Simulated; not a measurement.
# SrN2C, a composed functional: a self-consistent calculation at fixed positions

Program: an electronic-structure code (development build), plane waves with its own PAW datasets. The cell is strained, with displaced atoms. It was generated, and needn't be a real material.

## Input

Lengths are in Å, energies in eV and positions fractional. Keys for the starting density, mixing and convergence are left out.

```yaml
crystal:
  lattice:
    - [2.00956, 3.321134, -0.013923]
    - [-2.022068, 3.328355, -0.06836]
    - [-1.949266, 1.051961, 5.017554]
  atoms:
    - { symbol: Sr, position: [0.505942, 0.001439, 0.501228] }
    - { symbol: "N", position: [0.078747, 0.856833, 0.244517] }
    - { symbol: "N", position: [0.928463, 0.149249, 0.749042] }
    - { symbol: C, position: [0.989093, 0.002503, 0.018105] }
kpoints:
  mp_grid: { grid: [5, 6, 4], shift: [0.0, 0.5, 0.5] }
magnetization:
  spin_polarized: false
scf:
  occupations: { method: fermi_dirac }
  lower_state_search: "off"
hamiltonian:
  pseudopotentials: { kind: paw }
  xc: { exchange: { rpw86: 0.85, slater: 0.15 }, correlation: pbesol }
basis:
  ecutwfc: 420
```

## Result

- Free energy: -4590.5009 eV per cell, -1147.6252 eV per atom (its zero depends on the PAW datasets)
- Energy extrapolated to zero smearing: -4590.5009 eV per cell
- Valence electrons: 24
- k-points at the start of the run: 60
- Spin: not polarised

Electrons near each atom are the smooth valence density's integral over a sphere (radii in Å: Sr 1.40, N 1.02, C 1.06). The spheres may overlap, only waves up to 11 Å⁻¹ are summed, and the values aren't ionic charges.

| Atom | Electrons |
|---|---|
| Sr 1 | 8.09 |
| N 2 | 5.52 |
| N 3 | 5.08 |
| C 4 | 5.15 |

Long-wave Fourier components of the smooth valence density, as the integral over the cell of the density times exp(-iG·r), in electrons:

| h k l | d, Å | Re | Im |
|---|---|---|---|
| 0 0 1 | 5.056 | -4.04 | -0.18 |
| 1 0 0 | 3.364 | 3.92 | 0.18 |
| 0 1 1 | 3.340 | 3.21 | -0.24 |
| 1 1 0 | 3.264 | 3.95 | 0.10 |
| 0 1 0 | 3.184 | 11.7 | -0.15 |
| 1 0 -1 | 3.122 | 10.4 | 0.12 |
| 1 1 1 | 3.018 | 9.93 | -0.48 |
| 1 0 1 | 2.562 | 2.86 | -0.31 |
| 1 1 -1 | 2.530 | 2.92 | 0.34 |
| 0 0 2 | 2.528 | -0.59 | -0.72 |
| 0 1 2 | 2.508 | 1.85 | -0.61 |
| 0 1 -1 | 2.320 | -5.95 | 0.43 |
| 1 0 -2 | 2.264 | -6.26 | 0.87 |
| 1 1 2 | 2.214 | -6.04 | -0.18 |

This state isn't known to be the ground state.
